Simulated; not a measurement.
# S2LuRb, r2SCAN: a self-consistent calculation at fixed positions

Program: an electronic-structure code (development build), plane waves with its own PAW datasets. The cell is a known structure type with other elements put in, at an estimated volume. It was generated, and needn't be a real material.

## Input

Lengths are in Å, energies in eV and positions fractional. Keys for the starting density, mixing and convergence are left out.

```yaml
crystal:
  lattice:
    - [4.059827, 0.0, 0.0]
    - [-2.029914, 3.515918, 0.0]
    - [0.0, -2.343942, 7.738713]
  atoms:
    - { symbol: S, position: [0.23179, 0.46358, 0.69537] }
    - { symbol: S, position: [0.76821, 0.53642, 0.30463] }
    - { symbol: Lu, position: [0.5, 0.0, 0.5] }
    - { symbol: Rb, position: [0.0, 0.0, 0.0] }
kpoints:
  mp_grid: { grid: [5, 5, 3], shift: [0.0, 0.5, 0.5] }
magnetization:
  spin_polarized: false
scf:
  occupations: { method: gaussian, width: 0.0441 }
  lower_state_search: "off"
hamiltonian:
  pseudopotentials: { kind: paw }
  xc: r2scan
basis:
  ecutwfc: 500
```

## Result

- Free energy: -19841.6696 eV per cell, -4960.4174 eV per atom (its zero depends on the PAW datasets)
- Energy extrapolated to zero smearing: -19841.6696 eV per cell
- Valence electrons: 46
- k-points at the start of the run: 24
- Spin: not polarised

Electrons near each atom are the smooth valence density's integral over a sphere (radii in Å: S 1.32, Lu 1.40, Rb 1.40). The spheres may overlap, only waves up to 11 Å⁻¹ are summed, and the values aren't ionic charges.

| Atom | Electrons |
|---|---|
| S 1 | 5.37 |
| S 2 | 5.37 |
| Lu 3 | 22.70 |
| Rb 4 | 7.48 |

Long-wave Fourier components of the smooth valence density, as its integral over the cell times exp(-iG·r), in electrons:

| h k l | d, Å | Re | Im |
|---|---|---|---|
| 0 0 1 | 7.739 | -19.1 | 0.00 |
| 0 0 2 | 3.869 | 18.8 | 0.00 |
| 0 1 -1 | 3.476 | -12.7 | 0.00 |
| 1 -1 0 | 3.476 | -12.7 | 0.00 |
| 1 0 0 | 3.476 | -12.7 | 0.00 |
| 0 1 0 | 3.365 | 16.7 | 0.00 |
| 1 -1 1 | 3.365 | 16.7 | 0.00 |
| 1 0 -1 | 3.365 | 16.7 | 0.00 |
| 0 1 -2 | 3.007 | 26.2 | 0.00 |
| 1 0 1 | 3.007 | 26.2 | 0.00 |
| 1 -1 -1 | 3.007 | 26.2 | 0.00 |
| 0 1 1 | 2.803 | -10.1 | 0.00 |
| 1 0 -2 | 2.803 | -10.1 | 0.00 |
| 1 -1 2 | 2.803 | -10.1 | 0.00 |

This state isn't known to be the ground state.
